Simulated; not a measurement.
# CNa2, PBE: a self-consistent calculation at fixed positions

Program: an electronic-structure code (development build), plane waves with its own PAW datasets. The cell is a known structure type with other elements put in, at an estimated volume. It was generated, and needn't be a real material.

## Input

Lengths are in Å, energies in eV and positions fractional. Keys for the starting density, mixing and convergence are left out.

```yaml
crystal:
  lattice:
    - [0.0, 2.737479, 2.737479]
    - [2.737479, 0.0, 2.737479]
    - [2.737479, 2.737479, 0.0]
  atoms:
    - { symbol: C, position: [0.0, 0.0, 0.0] }
    - { symbol: Na, position: [0.25, 0.25, 0.25] }
    - { symbol: Na, position: [0.75, 0.75, 0.75] }
kpoints:
  mp_grid: { grid: [6, 6, 6], shift: [0.0, 0.0, 0.0] }
magnetization:
  spin_polarized: false
scf:
  occupations: { method: cold, width: 0.014 }
  lower_state_search: "off"
hamiltonian:
  pseudopotentials: { kind: paw }
  xc: pbe
basis:
  ecutwfc: 420
```

## Result

- Free energy: -3218.7056 eV per cell, -1072.9019 eV per atom (its zero depends on the PAW datasets)
- Energy extrapolated to zero smearing: -3218.7057 eV per cell
- Valence electrons: 22
- k-points at the start of the run: 16
- Spin: not polarised

Electrons near each atom are the smooth valence density's integral over a sphere (radii in Å: C 1.06, Na 1.40). The spheres may overlap, only waves up to 11 Å⁻¹ are summed, and the values aren't ionic charges.

| Atom | Electrons |
|---|---|
| C 1 | 3.42 |
| Na 2 | 8.70 |
| Na 3 | 8.70 |

Long-wave Fourier components of the smooth valence density, as its integral over the cell times exp(-iG·r), in electrons:

| h k l | d, Å | Re | Im |
|---|---|---|---|
| 0 0 1 | 3.161 | 2.54 | 0.00 |
| 0 1 0 | 3.161 | 2.54 | 0.00 |
| 1 0 0 | 3.161 | 2.54 | 0.00 |
| 1 1 1 | 3.161 | 2.54 | 0.00 |
| 0 1 1 | 2.737 | -10.7 | 0.00 |
| 1 0 1 | 2.737 | -10.7 | 0.00 |
| 1 1 0 | 2.737 | -10.7 | 0.00 |
| 0 1 -1 | 1.936 | 11.4 | 0.00 |
| 1 0 -1 | 1.936 | 11.4 | 0.00 |
| 1 1 2 | 1.936 | 11.4 | 0.00 |
| 1 2 1 | 1.936 | 11.4 | 0.00 |
| 1 -1 0 | 1.936 | 11.4 | 0.00 |
| 2 1 1 | 1.936 | 11.4 | 0.00 |
| 0 1 2 | 1.651 | 0.59 | 0.00 |

This state isn't known to be the ground state.
